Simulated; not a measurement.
# Os2Cd4, a composed functional: a self-consistent calculation at fixed positions

Program: an electronic-structure code (development build), plane waves with its own PAW datasets. The cell is a known structure type with other elements put in, at an estimated volume. It was generated, and needn't be a real material.

## Input

Lengths are in Å, energies in eV and positions fractional. Keys for the starting density, mixing and convergence are left out.

```yaml
crystal:
  lattice:
    - [5.79108853, 0.0, 0.0]
    - [0.0, 5.79108853, 0.0]
    - [0.0, 0.0, 4.09711492]
  atoms:
    - { symbol: Os, position: [0.0, 0.0, 0.0] }
    - { symbol: Os, position: [0.5, 0.5, 0.5] }
    - { symbol: Cd, position: [0.3081, 0.3081, 0.0] }
    - { symbol: Cd, position: [0.1919, 0.8081, 0.5] }
    - { symbol: Cd, position: [0.6919, 0.6919, 0.0] }
    - { symbol: Cd, position: [0.8081, 0.1919, 0.5] }
kpoints:
  mp_grid: { grid: [2, 2, 4], shift: [0, 0, 0] }
magnetization:
  spin_polarized: false
scf:
  occupations: { method: fermi_dirac, width: 0.1336 }
hamiltonian:
  pseudopotentials: { kind: paw }
  xc:
    exchange: pbe
    correlation: pbe
    exx: { coeff: 0.49, omega: 0.243 }
basis:
  ecutwfc: 420
```

## Result

The hybrid ran on the mesh above. Its free energy and density were then corrected to a 3×3×5 mesh, by adding the change that a PBE run showed between the two meshes.

- Free energy: -55811.6153 eV per cell, -9301.9359 eV per atom (its zero depends on the PAW datasets)
- Valence electrons: 112
- k-points at the start of the run: 9
- Spin: not polarised

Electrons near each atom are the smooth valence density's integral over a sphere (radii in Å: Os 1.40, Cd 1.40). The spheres may overlap, only waves up to 11 Å⁻¹ are summed, and the values aren't ionic charges.

| Atom | Electrons |
|---|---|
| Os 1 | 15.02 |
| Os 2 | 15.02 |
| Cd 3 | 18.95 |
| Cd 4 | 18.95 |
| Cd 5 | 18.95 |
| Cd 6 | 18.95 |

Long-wave Fourier components of the smooth valence density, as its integral over the cell times exp(-iG·r), in electrons:

| h k l | d, Å | Re | Im |
|---|---|---|---|
| 1 1 0 | 4.095 | 31.6 | 0.00 |
| 1 -1 0 | 4.095 | 31.6 | 0.00 |
| 0 1 1 | 3.345 | -0.29 | 0.00 |
| 0 1 -1 | 3.345 | -0.29 | 0.00 |
| 1 0 1 | 3.345 | -0.29 | 0.00 |
| 1 0 -1 | 3.345 | -0.29 | 0.00 |
| 1 1 1 | 2.896 | -45.8 | 0.00 |
| 1 1 -1 | 2.896 | -45.8 | 0.00 |
| 1 -1 1 | 2.896 | 45.8 | 0.00 |
| 1 -1 -1 | 2.896 | 45.8 | 0.00 |
| 0 2 0 | 2.896 | -21.7 | 0.00 |
| 2 0 0 | 2.896 | -21.7 | 0.00 |
| 1 2 0 | 2.590 | 29.8 | 0.00 |
| 1 -2 0 | 2.590 | -29.8 | 0.00 |

This state isn't known to be the ground state.
